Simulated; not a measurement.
# Ba3In2O6, PBE: a self-consistent calculation at fixed positions

Program: an electronic-structure code (development build), plane waves with its own PAW datasets. The cell is a slab in vacuum. It was generated, and needn't be a real material.

## Input

Lengths are in Å, energies in eV and positions fractional. Keys for the starting density, mixing and convergence are left out.

```yaml
crystal:
  lattice:
    - [11.918588, 0.0, 0.0]
    - [-0.753387, -4.179462, 0.0]
    - [0.0, 0.0, 20.0922868]
  atoms:
    - { symbol: Ba, position: [0.021499, 0.506586, 0.49375472] }
    - { symbol: Ba, position: [0.387133, 0.669716, 0.46292048] }
    - { symbol: Ba, position: [0.672456, 0.336969, 0.53867757] }
    - { symbol: In, position: [0.80453, 0.901696, 0.41813462] }
    - { symbol: In, position: [0.271791, 0.124968, 0.5840847] }
    - { symbol: O, position: [0.873935, 0.934993, 0.51975714] }
    - { symbol: O, position: [0.83621, 0.370088, 0.41383502] }
    - { symbol: O, position: [0.178208, 0.123739, 0.48244849] }
    - { symbol: O, position: [0.216771, 0.586347, 0.58616498] }
    - { symbol: O, position: [0.6095, 0.801172, 0.43826473] }
    - { symbol: O, position: [0.456647, 0.188077, 0.55421765] }
kpoints:
  mp_grid: { grid: [2, 4, 1], shift: [0.0, 0.5, 0.0] }
magnetization:
  spin_polarized: false
scf:
  occupations: { method: fermi_dirac }
hamiltonian:
  pseudopotentials: { kind: paw }
  xc: pbe
basis:
  ecutwfc: 420
efield:
  axis: 3
  dipole_correction: true
```

## Result

- Free energy: -32451.9288 eV per cell, -2950.1753 eV per atom (its zero depends on the PAW datasets)
- Energy extrapolated to zero smearing: -32451.9262 eV per cell
- Valence electrons: 92
- k-points at the start of the run: 4
- Spin: not polarised

Electrons near each atom are the smooth valence density's integral over a sphere (radii in Å: Ba 1.40, In 1.40, O 0.95). The spheres may overlap, only waves up to 11 Å⁻¹ are summed, and the values aren't ionic charges.

| Atom | Electrons |
|---|---|
| Ba 1 | 7.36 |
| Ba 2 | 7.32 |
| Ba 3 | 7.33 |
| In 4 | 11.51 |
| In 5 | 11.33 |
| O 6 | 5.52 |
| O 7 | 5.59 |
| O 8 | 5.48 |
| O 9 | 5.49 |
| O 10 | 5.47 |
| O 11 | 5.52 |

Long-wave Fourier components of the smooth valence density, as its integral over the cell times exp(-iG·r), in electrons:

| h k l | d, Å | Re | Im |
|---|---|---|---|
| 0 0 1 | 20.092 | -84.1 | -0.32 |
| 1 0 0 | 11.729 | 1.11 | 0.62 |
| 1 0 1 | 10.130 | 14.1 | -4.10 |
| 1 0 -1 | 10.130 | -16.3 | 2.90 |
| 0 0 2 | 10.046 | 63.1 | 0.63 |
| 1 0 2 | 7.630 | -23.5 | 6.36 |
| 1 0 -2 | 7.630 | 26.1 | -5.36 |
| 0 0 3 | 6.697 | -35.5 | -0.89 |
| 2 0 0 | 5.865 | -20.2 | 10.2 |
| 1 0 3 | 5.816 | 23.9 | -6.62 |
| 1 0 -3 | 5.816 | -27.6 | 6.23 |
| 2 0 1 | 5.630 | 20.7 | -10.8 |
| 2 0 -1 | 5.630 | 12.8 | -6.49 |
| 2 0 2 | 5.065 | -14.0 | 8.16 |

This state isn't known to be the ground state.
